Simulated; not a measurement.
# Te4Sc4, a composed functional: a self-consistent calculation at fixed positions

Program: an electronic-structure code (development build), plane waves with its own PAW datasets. The cell matches entry 2018282 of the Crystallography Open Database, at 1.023 times its volume per atom.

## Input

Lengths are in Å, energies in eV and positions fractional. Keys for the starting density, mixing and convergence are left out.

```yaml
crystal:
  lattice:
    - [4.12769, 0.0, 0.0]
    - [-2.063845, 3.574685, 0.0]
    - [0.0, 0.0, 13.704225]
  atoms:
    - { symbol: Te, position: [0.3333, 0.6667, 0.25] }
    - { symbol: Te, position: [0.6666, 0.3333, 0.75] }
    - { symbol: Te, position: [0.0, 0.0, 0.0] }
    - { symbol: Te, position: [0.0, 0.0, 0.5] }
    - { symbol: Sc, position: [0.3333, 0.6667, 0.6183] }
    - { symbol: Sc, position: [0.6666, 0.3333, 0.1183] }
    - { symbol: Sc, position: [0.3333, 0.6667, 0.8817] }
    - { symbol: Sc, position: [0.6667, 0.3334, 0.3817] }
kpoints:
  mp_grid: { grid: [5, 5, 2], shift: [0.0, 0.0, 0.5] }
magnetization:
  spin_polarized: false
scf:
  occupations: { method: fermi_dirac, width: 0.0709 }
  lower_state_search: "off"
hamiltonian:
  pseudopotentials: { kind: paw }
  xc: { exchange: { rpbe: 0.39, b88: 0.61 }, correlation: pbe }
basis:
  ecutwfc: 420
```

## Result

- Free energy: -36557.3423 eV per cell, -4569.6678 eV per atom (its zero depends on the PAW datasets)
- Energy extrapolated to zero smearing: -36557.3089 eV per cell
- Valence electrons: 108
- k-points at the start of the run: 25
- Spin: not polarised

Electrons near each atom are the smooth valence density's integral over a sphere (radii in Å: Te 1.40, Sc 1.40). The spheres may overlap, only waves up to 11 Å⁻¹ are summed, and the values aren't ionic charges.

| Atom | Electrons |
|---|---|
| Te 1 | 14.25 |
| Te 2 | 14.25 |
| Te 3 | 14.34 |
| Te 4 | 14.34 |
| Sc 5 | 9.54 |
| Sc 6 | 9.54 |
| Sc 7 | 9.54 |
| Sc 8 | 9.54 |

Long-wave Fourier components of the smooth valence density, as its integral over the cell times exp(-iG·r), in electrons:

| h k l | d, Å | Re | Im |
|---|---|---|---|
| 0 0 2 | 6.852 | 3.19 | 0.00 |
| 0 1 0 | 3.575 | -3.62 | 0.00 |
| 1 0 0 | 3.575 | -3.63 | -0.01 |
| 1 -1 0 | 3.575 | -3.63 | -0.01 |
| 0 1 1 | 3.459 | 1.76 | 0.00 |
| 0 1 -1 | 3.459 | -1.75 | 0.00 |
| 1 0 1 | 3.459 | -1.76 | 0.00 |
| 1 0 -1 | 3.459 | 1.75 | 0.00 |
| 1 -1 1 | 3.459 | 1.75 | 0.00 |
| 1 -1 -1 | 3.459 | -1.75 | 0.00 |
| 0 0 4 | 3.426 | 14.4 | 0.00 |
| 0 1 2 | 3.169 | 28.4 | 0.00 |
| 0 1 -2 | 3.169 | 28.4 | 0.00 |
| 1 0 2 | 3.169 | 28.4 | 0.01 |

This state isn't known to be the ground state.
